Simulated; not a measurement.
# Sc2Ge2Pt2, revPBE with spin-orbit coupling: a self-consistent calculation at fixed positions

Program: an electronic-structure code (development build), plane waves with its own PAW datasets. The cell is a known structure type with other elements put in, at an estimated volume. It was generated, and needn't be a real material.

## Input

Lengths are in Å, energies in eV and positions fractional. Keys for the starting density, mixing and convergence are left out.

```yaml
crystal:
  lattice:
    - [2.119302, 3.670739, 0.0]
    - [-2.119302, 3.670739, 0.0]
    - [0.0, 0.0, 6.735212]
  atoms:
    - { symbol: Sc, position: [0.0, 0.0, 0.0012] }
    - { symbol: Sc, position: [0.0, 0.0, 0.5012] }
    - { symbol: Ge, position: [0.3333, 0.3334, 0.298] }
    - { symbol: Ge, position: [0.6666, 0.6667, 0.798] }
    - { symbol: Pt, position: [0.3333, 0.3334, 0.7] }
    - { symbol: Pt, position: [0.6666, 0.6667, 0.2] }
kpoints:
  mp_grid: { grid: [5, 5, 3], shift: [0.0, 0.0, 0.5] }
magnetization:
  noncollinear: true
  spin_orbit: true
scf:
  occupations: { method: fermi_dirac }
hamiltonian:
  pseudopotentials: { kind: paw_fr }
  xc: revpbe
basis:
  ecutwfc: 420
```

## Result

- Free energy: -38016.9801 eV per cell, -6336.1633 eV per atom (its zero depends on the PAW datasets)
- Energy extrapolated to zero smearing: -38016.9226 eV per cell
- Valence electrons: 86
- k-points at the start of the run: 24
- Spin: spinor wavefunctions, with every site's spin moment under 0.01 μB

Electrons near each atom are the smooth valence density's integral over a sphere (radii in Å: Sc 1.40, Ge 1.40, Pt 1.40). The spheres may overlap, only waves up to 11 Å⁻¹ are summed, and the values aren't ionic charges.

| Atom | Electrons |
|---|---|
| Sc 1 | 9.61 |
| Sc 2 | 9.61 |
| Ge 3 | 13.27 |
| Ge 4 | 13.27 |
| Pt 5 | 17.21 |
| Pt 6 | 17.21 |

Long-wave Fourier components of the smooth valence density, as the integral over the cell of the density times exp(-iG·r), in electrons:

| h k l | d, Å | Re | Im |
|---|---|---|---|
| 1 1 0 | 3.671 | -8.76 | 0.00 |
| 0 1 0 | 3.671 | -8.78 | 0.01 |
| 1 0 0 | 3.671 | -8.78 | -0.01 |
| 0 0 2 | 3.368 | -22.4 | -2.65 |
| 1 1 1 | 3.223 | -2.43 | -11.4 |
| 1 1 -1 | 3.223 | 2.43 | -11.4 |
| 0 1 1 | 3.223 | 2.43 | 11.4 |
| 0 1 -1 | 3.223 | -2.42 | 11.4 |
| 1 0 1 | 3.223 | 2.42 | 11.4 |
| 1 0 -1 | 3.223 | -2.43 | 11.4 |
| 1 1 2 | 2.482 | 24.7 | 0.11 |
| 1 1 -2 | 2.482 | 24.7 | -0.11 |
| 0 1 2 | 2.482 | 24.7 | 0.10 |
| 0 1 -2 | 2.482 | 24.7 | -0.11 |

This state isn't known to be the ground state.
